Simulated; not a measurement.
# BiH3Eu, PBE: a self-consistent calculation at fixed positions

Program: an electronic-structure code (development build), plane waves with its own PAW datasets. The cell is a known structure type with other elements put in, then strained and with its atoms displaced. It was generated, and needn't be a real material.

## Input

Lengths are in Å, energies in eV and positions fractional. Keys for the starting density, mixing and convergence are left out.

```yaml
crystal:
  lattice:
    - [4.097302, 0.06168, 0.052152]
    - [0.06168, 4.221833, 0.036087]
    - [0.052152, 0.036087, 4.288855]
  atoms:
    - { symbol: Bi, position: [0.002329, 0.007115, 0.041051] }
    - { symbol: H, position: [0.558115, 0.040687, 0.051914] }
    - { symbol: H, position: [0.007783, 0.446916, 0.994788] }
    - { symbol: H, position: [0.961162, 0.987868, 0.462029] }
    - { symbol: Eu, position: [0.493463, 0.4838, 0.548532] }
kpoints:
  mp_grid: { grid: [5, 4, 4], shift: [0.0, 0.0, 0.0] }
magnetization:
  spin_polarized: true
scf:
  occupations: { method: tetrahedron }
hamiltonian:
  pseudopotentials: { kind: paw }
  xc: pbe
basis:
  ecutwfc: 420
```

## Result

- Free energy: -21208.7110 eV per cell, -4241.7422 eV per atom (its zero depends on the PAW datasets)
- Valence electrons: 35
- k-points at the start of the run: 42
- Spin: collinear
- Total spin moment of the cell: about 7.7 μB

Electrons near each atom are the smooth valence density's integral over a sphere (radii in Å: Bi 1.40, H 0.66, Eu 1.40). The spheres may overlap, only waves up to 11 Å⁻¹ are summed, and the values aren't ionic charges. The spin moments are the program's own, from other spheres that don't overlap.

| Atom | Electrons | Spin moment, μB |
|---|---|---|
| Bi 1 | 13.14 | 0.01 |
| H 2 | 0.66 | 0.00 |
| H 3 | 0.64 | 0.00 |
| H 4 | 0.65 | 0.00 |
| Eu 5 | 14.83 | 6.87 |

Long-wave Fourier components of the smooth valence density, as its integral over the cell times exp(-iG·r), in electrons:

| h k l | d, Å | Re | Im |
|---|---|---|---|
| 0 0 1 | 4.287 | -0.75 | 0.64 |
| 0 1 0 | 4.220 | -0.89 | -2.13 |
| 1 0 0 | 4.095 | -0.90 | -0.22 |
| 0 1 1 | 3.033 | 16.5 | -5.17 |
| 1 0 1 | 2.998 | 16.6 | -4.55 |
| 0 1 -1 | 2.983 | 16.0 | 5.47 |
| 1 1 0 | 2.983 | 16.9 | 1.37 |
| 1 0 -1 | 2.926 | 15.8 | 4.95 |
| 1 -1 0 | 2.897 | 16.4 | 0.03 |
| 1 1 1 | 2.483 | -3.43 | -0.65 |
| 1 1 -1 | 2.416 | -2.82 | -2.23 |
| 1 -1 1 | 2.407 | -3.04 | 1.62 |
| 1 -1 -1 | 2.393 | -3.47 | -0.10 |
| 0 0 2 | 2.144 | 11.2 | -6.36 |

This state isn't known to be the ground state.
